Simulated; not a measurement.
# Mg3AuIn3Ge2, PBE with spin-orbit coupling: a self-consistent calculation at fixed positions

Program: an electronic-structure code (development build), plane waves with its own PAW datasets. The cell is a known structure type with other elements put in, then strained and with its atoms displaced. It was generated, and needn't be a real material.

## Input

Lengths are in Å, energies in eV and positions fractional. Keys for the starting density, mixing and convergence are left out.

```yaml
crystal:
  lattice:
    - [7.084367, 0.070917, -0.116941]
    - [-3.480767, 5.989388, 0.215906]
    - [-0.070673, 0.109866, 4.318156]
  atoms:
    - { symbol: Mg, position: [0.423904, 0.994688, 0.468638] }
    - { symbol: Mg, position: [0.596243, 0.603136, 0.524609] }
    - { symbol: Mg, position: [0.011566, 0.405462, 0.452369] }
    - { symbol: Au, position: [0.997118, 0.997977, 0.539103] }
    - { symbol: In, position: [0.75829, 0.985719, 0.991314] }
    - { symbol: In, position: [0.222633, 0.260077, 0.018512] }
    - { symbol: In, position: [0.010677, 0.778335, 0.99794] }
    - { symbol: Ge, position: [0.329115, 0.66661, 0.001265] }
    - { symbol: Ge, position: [0.671441, 0.350523, 0.075484] }
kpoints:
  mp_grid: { grid: [3, 3, 4], shift: [0.0, 0.0, 0.5] }
magnetization:
  noncollinear: true
  spin_orbit: true
scf:
  occupations: { method: cold, width: 0.0162 }
hamiltonian:
  pseudopotentials: { kind: paw_fr }
  xc: pbe
basis:
  ecutwfc: 420
```

## Result

- Free energy: -44347.4297 eV per cell, -4927.4922 eV per atom (its zero depends on the PAW datasets)
- Energy extrapolated to zero smearing: -44347.4296 eV per cell
- Valence electrons: 116
- k-points at the start of the run: 18
- Spin: spinor wavefunctions, with every site's spin moment under 0.01 μB

Electrons near each atom are the smooth valence density's integral over a sphere (radii in Å: Mg 1.40, Au 1.40, In 1.40, Ge 1.40). The spheres may overlap, only waves up to 11 Å⁻¹ are summed, and the values aren't ionic charges.

| Atom | Electrons |
|---|---|
| Mg 1 | 8.79 |
| Mg 2 | 8.83 |
| Mg 3 | 8.90 |
| Au 4 | 18.17 |
| In 5 | 11.67 |
| In 6 | 11.68 |
| In 7 | 11.75 |
| Ge 8 | 13.06 |
| Ge 9 | 12.92 |

Long-wave Fourier components of the smooth valence density, as its integral over the cell times exp(-iG·r), in electrons:

| h k l | d, Å | Re | Im |
|---|---|---|---|
| 1 0 0 | 6.161 | 12.1 | 0.09 |
| 1 -1 0 | 6.046 | 12.2 | 4.03 |
| 0 1 0 | 6.018 | 9.72 | 2.45 |
| 0 0 1 | 4.312 | 12.5 | -4.97 |
| 1 -1 -1 | 3.606 | -3.44 | -8.02 |
| 0 1 1 | 3.595 | -16.8 | 7.62 |
| 2 -1 0 | 3.540 | 22.4 | 1.69 |
| 1 0 -1 | 3.537 | -7.59 | -5.66 |
| 1 0 1 | 3.528 | -5.22 | 1.65 |
| 1 1 0 | 3.523 | 16.9 | 0.60 |
| 1 -2 0 | 3.459 | 14.9 | 1.14 |
| 1 -1 1 | 3.423 | -10.7 | 9.42 |
| 0 1 -1 | 3.422 | -2.67 | -4.64 |
| 2 0 0 | 3.080 | 7.42 | -4.26 |

This state isn't known to be the ground state.
